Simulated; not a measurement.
# Y2C4, PBE: a self-consistent calculation at fixed positions

Program: an electronic-structure code (development build), plane waves with its own PAW datasets. The cell is strained, with displaced atoms. It was generated, and needn't be a real material.

## Input

Lengths are in Å, energies in eV and positions fractional. Keys for the starting density, mixing and convergence are left out.

```yaml
crystal:
  lattice:
    - [-1.851106, 1.899668, 3.098655]
    - [3.759409, -0.014042, 0.042331]
    - [1.823022, 5.745979, -3.143257]
  atoms:
    - { symbol: "Y", position: [0.95288, 0.983777, 0.006207] }
    - { symbol: "Y", position: [0.509505, 0.008697, 0.490778] }
    - { symbol: C, position: [0.077193, 0.381496, 0.301913] }
    - { symbol: C, position: [0.588624, 0.350442, 0.808654] }
    - { symbol: C, position: [0.392108, 0.628242, 0.221803] }
    - { symbol: C, position: [0.885963, 0.590562, 0.701204] }
kpoints:
  mp_grid: { grid: [5, 6, 3], shift: [0.5, 0.0, 0.0] }
magnetization:
  spin_polarized: false
scf:
  occupations: { method: fermi_dirac }
  lower_state_search: "off"
hamiltonian:
  pseudopotentials: { kind: paw }
  xc: pbe
basis:
  ecutwfc: 420
```

## Result

- Free energy: -8701.8913 eV per cell, -1450.3152 eV per atom (its zero depends on the PAW datasets)
- Energy extrapolated to zero smearing: -8701.8589 eV per cell
- Valence electrons: 38
- k-points at the start of the run: 46
- Spin: not polarised

Electrons near each atom are the smooth valence density's integral over a sphere (radii in Å: Y 1.40, C 1.06). The spheres may overlap, only waves up to 11 Å⁻¹ are summed, and the values aren't ionic charges.

| Atom | Electrons |
|---|---|
| Y 1 | 8.83 |
| Y 2 | 8.87 |
| C 3 | 4.31 |
| C 4 | 4.22 |
| C 5 | 4.31 |
| C 6 | 4.21 |

Long-wave Fourier components of the smooth valence density, as its integral over the cell times exp(-iG·r), in electrons:

| h k l | d, Å | Re | Im |
|---|---|---|---|
| 0 0 1 | 6.559 | -0.31 | -1.06 |
| 1 0 0 | 3.645 | -0.26 | 2.52 |
| 0 0 2 | 3.280 | 2.95 | 1.16 |
| 0 1 1 | 3.261 | 1.20 | 0.12 |
| 0 1 0 | 3.255 | 4.15 | -0.31 |
| 1 0 1 | 3.246 | 3.22 | 1.17 |
| 1 -1 0 | 3.245 | -1.33 | 1.10 |
| 1 -1 -1 | 3.191 | 2.22 | 0.36 |
| 1 0 -1 | 3.130 | 13.1 | 1.52 |
| 1 -1 1 | 2.690 | 17.6 | 0.61 |
| 0 1 2 | 2.671 | 17.3 | 0.17 |
| 0 1 -1 | 2.661 | -0.34 | 0.84 |
| 1 -1 -2 | 2.600 | 0.81 | 1.38 |
| 1 0 2 | 2.491 | 0.14 | 0.36 |

This state isn't known to be the ground state.
